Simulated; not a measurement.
# Ti2N2Br2, PBEsol +U with spin-orbit coupling: a self-consistent calculation at fixed positions

Program: an electronic-structure code (development build), plane waves with its own PAW datasets. The cell matches entry 1537489 of the Crystallography Open Database, at 0.973 times its volume per atom.

## Input

Lengths are in Å, energies in eV and positions fractional. Keys for the starting density, mixing and convergence are left out.

```yaml
crystal:
  lattice:
    - [3.890669, 0.0, 0.0]
    - [0.0, 3.318016, 0.0]
    - [0.0, 0.0, 8.254915]
  atoms:
    - { symbol: Ti, position: [0.0, 0.5, 0.08], spin: 1, spin_axis: [0.0, 0.0, 1.0] }
    - { symbol: Ti, position: [0.5, 0.0, 0.92], spin: 1, spin_axis: [0.0, 0.0, 1.0] }
    - { symbol: "N", position: [0.0, 0.0, 0.95] }
    - { symbol: "N", position: [0.5, 0.5, 0.05] }
    - { symbol: Br, position: [0.0, 0.0, 0.33] }
    - { symbol: Br, position: [0.5, 0.5, 0.67] }
kpoints:
  mp_grid: { grid: [5, 5, 2], shift: [0.0, 0.0, 0.5] }
magnetization:
  noncollinear: true
  spin_orbit: true
scf:
  occupations: { method: fermi_dirac }
hamiltonian:
  pseudopotentials: { kind: paw_fr }
  xc: pbesol
  hubbard:
    projectors: all-electron-ortho-atomic
    sites: [{ species: Ti, l: d, u_eff: 4.75 }]
basis:
  ecutwfc: 420
```

## Result

- Free energy: -11178.5023 eV per cell, -1863.0837 eV per atom (its zero depends on the PAW datasets)
- Energy extrapolated to zero smearing: -11178.5014 eV per cell
- Valence electrons: 48
- k-points at the start of the run: 9
- Spin: spinor wavefunctions, with every site's spin moment under 0.01 μB

Electrons near each atom are the smooth valence density's integral over a sphere (radii in Å: Ti 1.40, N 1.02, Br 1.40). The spheres may overlap, only waves up to 11 Å⁻¹ are summed, and the values aren't ionic charges.

| Atom | Electrons |
|---|---|
| Ti 1 | 11.71 |
| Ti 2 | 11.71 |
| N 3 | 5.11 |
| N 4 | 5.11 |
| Br 5 | 6.09 |
| Br 6 | 6.09 |

Eigenvalues of the Hubbard occupation matrices (spin and orbital together):

- Ti 1 3d: 0.16 0.16 0.17 0.17 0.18 0.18 0.32 0.32 0.37 0.37
- Ti 2 3d: 0.16 0.16 0.17 0.17 0.18 0.18 0.32 0.32 0.37 0.37

Long-wave Fourier components of the smooth valence density, as its integral over the cell times exp(-iG·r), in electrons:

| h k l | d, Å | Re | Im |
|---|---|---|---|
| 0 0 1 | 8.255 | 22.2 | 0.00 |
| 0 0 2 | 4.128 | 11.4 | 0.00 |
| 1 0 1 | 3.519 | 0.00 | -11.7 |
| 1 0 -1 | 3.519 | 0.00 | 11.7 |
| 0 1 1 | 3.079 | 0.00 | 3.88 |
| 0 1 -1 | 3.079 | 0.00 | -3.88 |
| 1 0 2 | 2.831 | 0.00 | -3.46 |
| 1 0 -2 | 2.831 | 0.00 | 3.46 |
| 0 0 3 | 2.752 | 9.62 | 0.00 |
| 0 1 2 | 2.586 | 0.00 | 17.6 |
| 0 1 -2 | 2.586 | 0.00 | -17.6 |
| 1 1 0 | 2.525 | -2.49 | 0.00 |
| 1 -1 0 | 2.525 | -2.49 | 0.00 |
| 1 1 1 | 2.414 | -6.53 | 0.00 |

This state isn't known to be the ground state.
